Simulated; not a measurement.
# RuV3N, a composed functional: a self-consistent calculation at fixed positions

Program: an electronic-structure code (development build), plane waves with its own PAW datasets. The cell is a known structure type with other elements put in, at an estimated volume. It was generated, and needn't be a real material.

## Input

Lengths are in Å, energies in eV and positions fractional. Keys for the starting density, mixing and convergence are left out.

```yaml
crystal:
  lattice:
    - [3.88997099, 0.0, 0.0]
    - [0.0, 3.88997099, 0.0]
    - [0.0, 0.0, 3.88997099]
  atoms:
    - { symbol: Ru, position: [0.0, 0.0, 0.0] }
    - { symbol: V, position: [0.0, 0.5, 0.5] }
    - { symbol: V, position: [0.5, 0.0, 0.5] }
    - { symbol: V, position: [0.5, 0.5, 0.0] }
    - { symbol: "N", position: [0.5, 0.5, 0.5] }
kpoints:
  mp_grid: { grid: [3, 3, 3], shift: [0, 0, 0] }
magnetization:
  spin_polarized: false
scf:
  occupations: { method: fermi_dirac }
hamiltonian:
  pseudopotentials: { kind: paw }
  xc: { exchange: pbe, correlation: pbe, exx: { coeff: 0.373 } }
basis:
  ecutwfc: 420
```

## Result

The hybrid ran on the mesh above. Its free energy and density were then corrected to a 5×5×5 mesh, by adding the change that a PBE run showed between the two meshes.

- Free energy: -14998.5698 eV per cell, -2999.7140 eV per atom (its zero depends on the PAW datasets)
- Valence electrons: 60
- k-points at the start of the run: 4
- Spin: not polarised

Electrons near each atom are the smooth valence density's integral over a sphere (radii in Å: Ru 1.40, V 1.40, N 1.02). The spheres may overlap, only waves up to 11 Å⁻¹ are summed, and the values aren't ionic charges.

| Atom | Electrons |
|---|---|
| Ru 1 | 15.26 |
| V 2 | 12.83 |
| V 3 | 12.83 |
| V 4 | 12.83 |
| N 5 | 5.37 |

Long-wave Fourier components of the smooth valence density, as its integral over the cell times exp(-iG·r), in electrons:

| h k l | d, Å | Re | Im |
|---|---|---|---|
| 0 0 1 | 3.890 | -1.88 | 0.00 |
| 0 1 0 | 3.890 | -1.88 | 0.00 |
| 1 0 0 | 3.890 | -1.88 | 0.00 |
| 0 1 1 | 2.751 | 4.22 | 0.00 |
| 0 1 -1 | 2.751 | 4.22 | 0.00 |
| 1 0 1 | 2.751 | 4.22 | 0.00 |
| 1 0 -1 | 2.751 | 4.22 | 0.00 |
| 1 1 0 | 2.751 | 4.22 | 0.00 |
| 1 -1 0 | 2.751 | 4.22 | 0.00 |
| 1 1 1 | 2.246 | 23.3 | 0.00 |
| 1 1 -1 | 2.246 | 23.3 | 0.00 |
| 1 -1 1 | 2.246 | 23.3 | 0.00 |
| 1 -1 -1 | 2.246 | 23.3 | 0.00 |
| 0 0 2 | 1.945 | 23.6 | 0.00 |

This state isn't known to be the ground state.
